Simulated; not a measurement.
# Bi3SnPr2Au2, r2SCAN +U: a self-consistent calculation at fixed positions

Program: an electronic-structure code (development build), plane waves with its own PAW datasets. The cell is a crystal's, with a point defect. It was generated, and needn't be a real material.

## Input

Lengths are in Å, energies in eV and positions fractional. Keys for the starting density, mixing and convergence are left out.

```yaml
crystal:
  lattice:
    - [4.522087, 0.114418, -0.003944]
    - [0.114418, 4.538813, -0.036284]
    - [-0.008418, -0.077445, 10.303362]
  atoms:
    - { symbol: Bi, position: [0.248032, 0.251064, 0.834128] }
    - { symbol: Sn, position: [0.747775, 0.74809, 0.188368] }
    - { symbol: Pr, position: [0.749994, 0.736168, 0.758467] }
    - { symbol: Pr, position: [0.241093, 0.259042, 0.240798] }
    - { symbol: Bi, position: [0.753477, 0.245073, 0.508359] }
    - { symbol: Bi, position: [0.241219, 0.754912, 0.501514] }
    - { symbol: Au, position: [0.756442, 0.246271, 0.001023] }
    - { symbol: Au, position: [0.254905, 0.753898, 0.992665] }
kpoints:
  mp_grid: { grid: [4, 4, 2], shift: [0.5, 0.5, 0.5] }
magnetization:
  spin_polarized: false
scf:
  occupations: { method: fermi_dirac }
hamiltonian:
  pseudopotentials: { kind: paw }
  xc: r2scan
  hubbard:
    projectors: all-electron-ortho-atomic
    sites: [{ species: Pr, l: f, u: 2.87, j: 0.78 }]
basis:
  ecutwfc: 500
```

## Result

- Free energy: -83495.8805 eV per cell, -10436.9851 eV per atom (its zero depends on the PAW datasets)
- Energy extrapolated to zero smearing: -83495.7530 eV per cell
- Valence electrons: 123
- k-points at the start of the run: 16
- Spin: not polarised

Electrons near each atom are the smooth valence density's integral over a sphere (radii in Å: Bi 1.40, Sn 1.40, Pr 1.40, Au 1.40). The spheres may overlap, only waves up to 11 Å⁻¹ are summed, and the values aren't ionic charges.

| Atom | Electrons |
|---|---|
| Bi 1 | 13.03 |
| Sn 2 | 12.28 |
| Pr 3 | 10.39 |
| Pr 4 | 10.36 |
| Bi 5 | 12.90 |
| Bi 6 | 12.90 |
| Au 7 | 17.90 |
| Au 8 | 17.91 |

Eigenvalues of the Hubbard occupation matrices (for one spin):

- Pr 3 4f: 0.01 0.01 0.01 0.02 0.07 0.13 0.89
- Pr 4 4f: 0.01 0.01 0.01 0.02 0.06 0.14 0.86

Long-wave Fourier components of the smooth valence density, as its integral over the cell times exp(-iG·r), in electrons:

| h k l | d, Å | Re | Im |
|---|---|---|---|
| 0 0 1 | 10.302 | 21.6 | 1.45 |
| 0 0 2 | 5.151 | 22.8 | 1.99 |
| 0 1 0 | 4.534 | -0.04 | -0.28 |
| 1 0 0 | 4.518 | 1.47 | -0.22 |
| 0 1 -1 | 4.174 | -2.41 | -1.31 |
| 1 0 -1 | 4.139 | -3.58 | -1.20 |
| 1 0 1 | 4.136 | 2.33 | -1.62 |
| 0 1 1 | 4.127 | 2.26 | -1.60 |
| 0 0 3 | 3.434 | -11.5 | 7.00 |
| 0 1 -2 | 3.430 | -8.32 | -2.04 |
| 1 0 -2 | 3.398 | -14.3 | -2.10 |
| 1 0 2 | 3.395 | 15.2 | -1.98 |
| 0 1 2 | 3.378 | 12.6 | -2.04 |
| 1 1 0 | 3.284 | 12.7 | -1.45 |

This state isn't known to be the ground state.
